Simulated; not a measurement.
# Pd2CeGa3, a composed functional: a self-consistent calculation at fixed positions

Program: an electronic-structure code (development build), plane waves with its own PAW datasets. The cell matches entry 1527129 of the Crystallography Open Database, at 1.006 times its volume per atom.

## Input

Lengths are in Å, energies in eV and positions fractional. Keys for the starting density, mixing and convergence are left out.

```yaml
crystal:
  lattice:
    - [5.407668, 0.0, 0.0]
    - [-2.703834, 4.683182, 0.0]
    - [0.0, 0.0, 4.262604]
  atoms:
    - { symbol: Pd, position: [0.3333, 0.6667, 0.0] }
    - { symbol: Pd, position: [0.6666, 0.3333, 0.0] }
    - { symbol: Ce, position: [0.0, 0.0, 0.0] }
    - { symbol: Ga, position: [0.5, 0.0, 0.5] }
    - { symbol: Ga, position: [0.5, 0.5, 0.5] }
    - { symbol: Ga, position: [0.0, 0.5, 0.5] }
kpoints:
  mp_grid: { grid: [2, 2, 3], shift: [0, 0, 0] }
magnetization:
  spin_polarized: false
scf:
  occupations: { method: cold, width: 0.0503 }
hamiltonian:
  pseudopotentials: { kind: paw }
  xc: { preset: r2scan0, exx: 0.201 }
basis:
  ecutwfc: 500
```

## Result

The hybrid ran on the mesh above. Its free energy and density were then corrected to a 4×4×4 mesh, by adding the change that an r2SCAN run showed between the two meshes.

- Free energy: -31930.9419 eV per cell, -5321.8236 eV per atom (its zero depends on the PAW datasets)
- Valence electrons: 87
- k-points at the start of the run: 6
- Spin: not polarised

Electrons near each atom are the smooth valence density's integral over a sphere (radii in Å: Pd 1.40, Ce 1.40, Ga 1.40). The spheres may overlap, only waves up to 11 Å⁻¹ are summed, and the values aren't ionic charges.

| Atom | Electrons |
|---|---|
| Pd 1 | 17.52 |
| Pd 2 | 17.52 |
| Ce 3 | 9.08 |
| Ga 4 | 12.18 |
| Ga 5 | 12.18 |
| Ga 6 | 12.18 |

Long-wave Fourier components of the smooth valence density, as its integral over the cell times exp(-iG·r), in electrons:

| h k l | d, Å | Re | Im |
|---|---|---|---|
| 0 1 0 | 4.683 | -18.2 | 0.00 |
| 1 0 0 | 4.683 | -18.2 | 0.00 |
| 1 -1 0 | 4.683 | -18.2 | 0.00 |
| 0 0 1 | 4.263 | 4.04 | 0.00 |
| 0 1 1 | 3.152 | 1.97 | 0.00 |
| 0 1 -1 | 3.152 | 1.97 | 0.00 |
| 1 0 1 | 3.152 | 1.97 | 0.00 |
| 1 0 -1 | 3.152 | 1.97 | 0.00 |
| 1 -1 1 | 3.152 | 1.97 | 0.00 |
| 1 -1 -1 | 3.152 | 1.97 | 0.00 |
| 1 1 0 | 2.704 | 16.4 | 0.01 |
| 1 -2 0 | 2.704 | 16.4 | 0.01 |
| 2 -1 0 | 2.704 | 16.3 | 0.01 |
| 0 2 0 | 2.342 | 16.7 | 0.00 |

This state isn't known to be the ground state.
